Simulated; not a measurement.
# P6Zn6Pr2, PBE: a self-consistent calculation at fixed positions

Program: an electronic-structure code (development build), plane waves with its own PAW datasets. The cell matches entry 1521672 of the Crystallography Open Database, at 1.005 times its volume per atom.

## Input

Lengths are in Å, energies in eV and positions fractional. Keys for the starting density, mixing and convergence are left out.

```yaml
crystal:
  lattice:
    - [2.022451, 3.502987, 0.0]
    - [-2.022451, 3.502987, 0.0]
    - [0.0, 0.0, 19.976086]
  atoms:
    - { symbol: P, position: [0.3333, 0.3334, 0.587] }
    - { symbol: P, position: [0.6666, 0.6667, 0.087] }
    - { symbol: P, position: [0.3333, 0.3334, 0.913] }
    - { symbol: P, position: [0.6667, 0.6667, 0.413] }
    - { symbol: Zn, position: [0.3333, 0.3334, 0.1312] }
    - { symbol: Zn, position: [0.6666, 0.6667, 0.6312] }
    - { symbol: Zn, position: [0.3333, 0.3334, 0.3688] }
    - { symbol: Zn, position: [0.6667, 0.6667, 0.8688] }
    - { symbol: Zn, position: [0.3333, 0.3334, 0.75] }
    - { symbol: Zn, position: [0.6666, 0.6667, 0.25] }
    - { symbol: P, position: [0.3333, 0.3334, 0.25] }
    - { symbol: P, position: [0.6666, 0.6667, 0.75] }
    - { symbol: Pr, position: [0.0, 0.0, 0.0] }
    - { symbol: Pr, position: [0.0, 0.0, 0.5] }
kpoints:
  mp_grid: { grid: [5, 5, 1], shift: [0.0, 0.0, 0.5] }
magnetization:
  spin_polarized: false
scf:
  occupations: { method: fermi_dirac }
  lower_state_search: "off"
hamiltonian:
  pseudopotentials: { kind: paw }
  xc: pbe
basis:
  ecutwfc: 420
```

## Result

- Free energy: -38325.0004 eV per cell, -2737.5000 eV per atom (its zero depends on the PAW datasets)
- Energy extrapolated to zero smearing: -38324.5439 eV per cell
- Valence electrons: 128
- k-points at the start of the run: 13
- Spin: not polarised

Electrons near each atom are the smooth valence density's integral over a sphere (radii in Å: P 1.39, Zn 1.40, Pr 1.40). The spheres may overlap, only waves up to 11 Å⁻¹ are summed, and the values aren't ionic charges.

| Atom | Electrons |
|---|---|
| P 1 | 4.61 |
| P 2 | 4.61 |
| P 3 | 4.61 |
| P 4 | 4.61 |
| Zn 5 | 11.28 |
| Zn 6 | 11.28 |
| Zn 7 | 11.28 |
| Zn 8 | 11.28 |
| Zn 9 | 11.36 |
| Zn 10 | 11.36 |
| P 11 | 4.73 |
| P 12 | 4.73 |
| Pr 13 | 10.43 |
| Pr 14 | 10.43 |

Long-wave Fourier components of the smooth valence density, as its integral over the cell times exp(-iG·r), in electrons:

| h k l | d, Å | Re | Im |
|---|---|---|---|
| 0 0 2 | 9.988 | -3.67 | 0.00 |
| 0 0 4 | 4.994 | -2.58 | 0.00 |
| 0 1 0 | 3.503 | -21.0 | 0.01 |
| 1 0 0 | 3.503 | -20.9 | -0.01 |
| 1 1 0 | 3.503 | -20.9 | 0.00 |
| 0 1 1 | 3.450 | -7.15 | 0.00 |
| 0 1 -1 | 3.450 | 7.15 | 0.00 |
| 1 0 1 | 3.450 | -7.15 | 0.00 |
| 1 0 -1 | 3.450 | 7.15 | 0.00 |
| 1 1 1 | 3.450 | 7.15 | 0.00 |
| 1 1 -1 | 3.450 | -7.15 | 0.00 |
| 0 0 6 | 3.329 | -10.0 | 0.00 |
| 0 1 2 | 3.306 | 23.0 | 0.00 |
| 0 1 -2 | 3.306 | 23.0 | 0.00 |

This state isn't known to be the ground state.
